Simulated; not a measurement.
# SrTe4Ag2Cs2, PBE: a self-consistent calculation at fixed positions

Program: an electronic-structure code (development build), plane waves with its own PAW datasets. The cell is a known structure type with other elements put in, then strained and with its atoms displaced. It was generated, and needn't be a real material.

## Input

Lengths are in Å, energies in eV and positions fractional. Keys for the starting density, mixing and convergence are left out.

```yaml
crystal:
  lattice:
    - [6.81906, -0.210332, -0.153971]
    - [3.654572, -8.134177, -0.010268]
    - [0.154207, 0.057354, -6.787609]
  atoms:
    - { symbol: Sr, position: [0.952982, 0.983273, 0.037281] }
    - { symbol: Te, position: [0.157821, 0.175161, 0.263438] }
    - { symbol: Te, position: [0.853909, 0.727776, 0.234698] }
    - { symbol: Te, position: [0.387742, 0.729238, 0.757785] }
    - { symbol: Te, position: [0.62365, 0.221252, 0.778941] }
    - { symbol: Ag, position: [0.008445, 0.984485, 0.531253] }
    - { symbol: Ag, position: [0.441567, 0.024227, 0.00647] }
    - { symbol: Cs, position: [0.588328, 0.469713, 0.296218] }
    - { symbol: Cs, position: [0.995395, 0.525552, 0.741273] }
kpoints:
  mp_grid: { grid: [3, 3, 3], shift: [0.5, 0.0, 0.0] }
magnetization:
  spin_polarized: false
scf:
  occupations: { method: fermi_dirac, width: 0.0337 }
  lower_state_search: "off"
hamiltonian:
  pseudopotentials: { kind: paw }
  xc: pbe
basis:
  ecutwfc: 420
```

## Result

- Free energy: -57991.0440 eV per cell, -6443.4493 eV per atom (its zero depends on the PAW datasets)
- Energy extrapolated to zero smearing: -57991.0217 eV per cell
- Valence electrons: 130
- k-points at the start of the run: 14
- Spin: not polarised

Electrons near each atom are the smooth valence density's integral over a sphere (radii in Å: Sr 1.40, Te 1.40, Ag 1.40, Cs 1.40). The spheres may overlap, only waves up to 11 Å⁻¹ are summed, and the values aren't ionic charges.

| Atom | Electrons |
|---|---|
| Sr 1 | 8.14 |
| Te 2 | 14.18 |
| Te 3 | 14.09 |
| Te 4 | 14.02 |
| Te 5 | 14.09 |
| Ag 6 | 17.88 |
| Ag 7 | 18.04 |
| Cs 8 | 6.70 |
| Cs 9 | 6.69 |

Long-wave Fourier components of the smooth valence density, as its integral over the cell times exp(-iG·r), in electrons:

| h k l | d, Å | Re | Im |
|---|---|---|---|
| 0 1 0 | 8.017 | 34.6 | 1.36 |
| 0 0 1 | 6.782 | 9.32 | 0.93 |
| 1 1 0 | 6.408 | 6.42 | -4.36 |
| 1 0 0 | 6.128 | 5.19 | -0.86 |
| 0 1 -1 | 5.226 | 10.1 | 0.43 |
| 0 1 1 | 5.130 | 7.60 | -5.38 |
| 1 1 1 | 4.743 | -33.7 | 27.6 |
| 1 0 1 | 4.661 | -22.7 | -21.6 |
| 1 1 -1 | 4.576 | -15.8 | -23.3 |
| 1 0 -1 | 4.441 | -26.2 | 19.9 |
| 1 2 0 | 4.335 | 6.89 | -1.86 |
| 1 -1 0 | 4.082 | 10.7 | -16.7 |
| 0 2 0 | 4.008 | 3.37 | -19.8 |
| 1 2 1 | 3.676 | -31.9 | 39.5 |

This state isn't known to be the ground state.
